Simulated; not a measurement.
# DyBr6LiRb2, r2SCAN: a self-consistent calculation at fixed positions

Program: an electronic-structure code (development build), plane waves with its own PAW datasets. The cell is strained, with displaced atoms. It was generated, and needn't be a real material.

## Input

Lengths are in Å, energies in eV and positions fractional. Keys for the starting density, mixing and convergence are left out.

```yaml
crystal:
  lattice:
    - [0.017866, 7.863076, 0.037644]
    - [7.848831, 0.017866, -0.011596]
    - [3.941657, 3.9135, -5.592257]
  atoms:
    - { symbol: Dy, position: [0.980241, 0.995381, 0.993557] }
    - { symbol: Br, position: [0.24545, 0.236508, 0.51036] }
    - { symbol: Br, position: [0.747751, 0.753485, 0.504732] }
    - { symbol: Li, position: [0.489978, 0.509843, 0.994145] }
    - { symbol: Br, position: [0.241417, 0.242673, 0.004602] }
    - { symbol: Br, position: [0.238941, 0.757208, 0.97993] }
    - { symbol: Br, position: [0.753633, 0.743135, 0.001468] }
    - { symbol: Br, position: [0.746683, 0.244148, 0.994103] }
    - { symbol: Rb, position: [0.771555, 0.255655, 0.483241] }
    - { symbol: Rb, position: [0.253131, 0.767201, 0.493018] }
kpoints:
  mp_grid: { grid: [3, 3, 3], shift: [0.5, 0.5, 0.0] }
magnetization:
  spin_polarized: false
scf:
  occupations: { method: fermi_dirac, width: 0.0784 }
  lower_state_search: standard
hamiltonian:
  pseudopotentials: { kind: paw }
  xc: r2scan
basis:
  ecutwfc: 500
```

## Result

- Free energy: -34151.2700 eV per cell, -3415.1270 eV per atom (its zero depends on the PAW datasets)
- Energy extrapolated to zero smearing: -34151.1674 eV per cell
- Valence electrons: 83
- k-points at the start of the run: 14
- Spin: not polarised

Electrons near each atom are the smooth valence density's integral over a sphere (radii in Å: Dy 1.40, Br 1.40, Li 1.40, Rb 1.40). The spheres may overlap, only waves up to 11 Å⁻¹ are summed, and the values aren't ionic charges.

| Atom | Electrons |
|---|---|
| Dy 1 | 17.79 |
| Br 2 | 6.14 |
| Br 3 | 6.12 |
| Li 4 | 2.39 |
| Br 5 | 6.11 |
| Br 6 | 6.14 |
| Br 7 | 6.17 |
| Br 8 | 6.15 |
| Rb 9 | 7.42 |
| Rb 10 | 7.43 |

Long-wave Fourier components of the smooth valence density, as its integral over the cell times exp(-iG·r), in electrons:

| h k l | d, Å | Re | Im |
|---|---|---|---|
| 1 0 0 | 6.466 | 16.6 | 1.91 |
| 0 1 1 | 6.439 | 13.4 | 1.21 |
| 0 1 0 | 6.420 | 16.7 | 0.62 |
| 1 0 1 | 6.408 | 15.6 | 2.62 |
| 0 0 1 | 5.605 | 16.6 | 0.98 |
| 1 1 1 | 5.568 | 16.2 | 5.32 |
| 1 -1 0 | 5.542 | 16.5 | 0.99 |
| 1 1 0 | 3.959 | 18.8 | -0.01 |
| 1 -1 -1 | 3.959 | 18.9 | -0.03 |
| 1 1 2 | 3.941 | 18.4 | 5.50 |
| 2 0 1 | 3.931 | 18.5 | 2.06 |
| 0 2 1 | 3.924 | 18.9 | -0.57 |
| 1 -1 1 | 3.924 | 18.9 | 2.07 |
| 1 0 -1 | 3.388 | 10.8 | 1.23 |

This state isn't known to be the ground state.
